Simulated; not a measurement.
# CdSnNa2Hg4, r2SCAN: a self-consistent calculation at fixed positions

Program: an electronic-structure code (development build), plane waves with its own PAW datasets. The cell is disordered. It was generated, and needn't be a real material.

## Input

Lengths are in Å, energies in eV and positions fractional. Keys for the starting density, mixing and convergence are left out.

```yaml
crystal:
  lattice:
    - [6.251192, 0.035497, 0.03652]
    - [-0.268872, 7.241429, 0.548777]
    - [-0.971583, 0.468085, 5.640105]
  atoms:
    - { symbol: Cd, position: [0.580939, 0.876683, 0.052927] }
    - { symbol: Sn, position: [0.783426, 0.479338, 0.282815] }
    - { symbol: Na, position: [0.949391, 0.039465, 0.468918] }
    - { symbol: Na, position: [0.044557, 0.410389, 0.844266] }
    - { symbol: Hg, position: [0.524375, 0.389517, 0.714253] }
    - { symbol: Hg, position: [0.397602, 0.796596, 0.53745] }
    - { symbol: Hg, position: [0.402699, 0.196105, 0.275098] }
    - { symbol: Hg, position: [0.080739, 0.798037, 0.072407] }
kpoints:
  mp_grid: { grid: [3, 3, 3], shift: [0.0, 0.5, 0.0] }
magnetization:
  spin_polarized: false
scf:
  occupations: { method: fermi_dirac, width: 0.0424 }
  lower_state_search: "off"
hamiltonian:
  pseudopotentials: { kind: paw }
  xc: r2scan
basis:
  ecutwfc: 500
```

## Result

- Free energy: -72595.1958 eV per cell, -9074.3995 eV per atom (its zero depends on the PAW datasets)
- Energy extrapolated to zero smearing: -72595.1830 eV per cell
- Valence electrons: 132
- k-points at the start of the run: 14
- Spin: not polarised

Electrons near each atom are the smooth valence density's integral over a sphere (radii in Å: Cd 1.40, Sn 1.40, Na 1.40, Hg 1.40). The spheres may overlap, only waves up to 11 Å⁻¹ are summed, and the values aren't ionic charges.

| Atom | Electrons |
|---|---|
| Cd 1 | 18.61 |
| Sn 2 | 12.09 |
| Na 3 | 8.17 |
| Na 4 | 8.20 |
| Hg 5 | 18.53 |
| Hg 6 | 18.55 |
| Hg 7 | 18.55 |
| Hg 8 | 18.54 |

Long-wave Fourier components of the smooth valence density, as its integral over the cell times exp(-iG·r), in electrons:

| h k l | d, Å | Re | Im |
|---|---|---|---|
| 0 1 0 | 7.171 | 4.47 | 10.8 |
| 1 0 0 | 6.168 | -28.5 | -5.88 |
| 0 0 1 | 5.594 | 3.08 | -15.9 |
| 0 1 1 | 4.795 | 8.05 | -4.28 |
| 1 -1 0 | 4.687 | -8.27 | -18.7 |
| 1 1 0 | 4.665 | 1.32 | -3.06 |
| 1 0 -1 | 4.519 | 11.2 | 9.82 |
| 0 1 -1 | 4.106 | 0.47 | 31.7 |
| 1 -1 -1 | 4.073 | 14.1 | -5.68 |
| 1 0 1 | 3.848 | 14.5 | 0.87 |
| 1 1 -1 | 3.615 | -20.4 | -2.90 |
| 0 2 0 | 3.586 | -13.6 | 41.4 |
| 1 1 1 | 3.552 | -20.6 | 33.8 |
| 0 2 1 | 3.263 | -22.1 | 25.5 |

This state isn't known to be the ground state.
